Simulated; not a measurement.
# Ho2C4, PBE: a self-consistent calculation at fixed positions

Program: an electronic-structure code (development build), plane waves with its own PAW datasets. The cell is disordered. It was generated, and needn't be a real material.

## Input

Lengths are in Å, energies in eV and positions fractional. Keys for the starting density, mixing and convergence are left out.

```yaml
crystal:
  lattice:
    - [4.924988, -0.258141, 0.073767]
    - [-0.189649, 4.503871, -0.535074]
    - [0.156041, -0.774022, 3.963615]
  atoms:
    - { symbol: Ho, position: [0.573613, 0.303067, 0.319122] }
    - { symbol: Ho, position: [0.077162, 0.787896, 0.266824] }
    - { symbol: C, position: [0.651525, 0.638543, 0.927799] }
    - { symbol: C, position: [0.020479, 0.400679, 0.607041] }
    - { symbol: C, position: [0.800072, 0.115992, 0.741934] }
    - { symbol: C, position: [0.288337, 0.341161, 0.851906] }
kpoints:
  mp_grid: { grid: [4, 4, 5], shift: [0.5, 0.5, 0.5] }
magnetization:
  spin_polarized: false
scf:
  occupations: { method: fermi_dirac }
  lower_state_search: "off"
hamiltonian:
  pseudopotentials: { kind: paw }
  xc: pbe
basis:
  ecutwfc: 420
```

## Result

- Free energy: -23630.1768 eV per cell, -3938.3628 eV per atom (its zero depends on the PAW datasets)
- Energy extrapolated to zero smearing: -23629.6071 eV per cell
- Valence electrons: 58
- k-points at the start of the run: 40
- Spin: not polarised

Electrons near each atom are the smooth valence density's integral over a sphere (radii in Å: Ho 1.40, C 1.06). The spheres may overlap, only waves up to 11 Å⁻¹ are summed, and the values aren't ionic charges.

| Atom | Electrons |
|---|---|
| Ho 1 | 19.16 |
| Ho 2 | 19.04 |
| C 3 | 3.34 |
| C 4 | 3.60 |
| C 5 | 3.45 |
| C 6 | 3.50 |

Long-wave Fourier components of the smooth valence density, as the integral over the cell of the density times exp(-iG·r), in electrons:

| h k l | d, Å | Re | Im |
|---|---|---|---|
| 1 0 0 | 4.907 | 1.38 | 1.94 |
| 0 1 0 | 4.306 | -5.38 | -3.69 |
| 0 0 1 | 3.844 | -6.33 | -21.6 |
| 0 1 -1 | 3.430 | -4.29 | 6.29 |
| 1 -1 0 | 3.373 | -3.29 | -23.9 |
| 1 1 0 | 3.115 | 16.7 | 19.9 |
| 1 0 1 | 3.080 | -1.39 | -1.45 |
| 1 0 -1 | 2.974 | 2.29 | -1.46 |
| 1 -1 1 | 2.947 | -22.7 | 11.5 |
| 1 1 -1 | 2.693 | -21.1 | 12.2 |
| 0 1 1 | 2.514 | 4.45 | 4.74 |
| 2 0 0 | 2.453 | 11.7 | -19.2 |
| 1 -1 -1 | 2.259 | 26.1 | 0.64 |
| 1 1 1 | 2.216 | 10.1 | -18.2 |

This state isn't known to be the ground state. Spin polarisation was switched off, and a magnetic state may lie much lower.
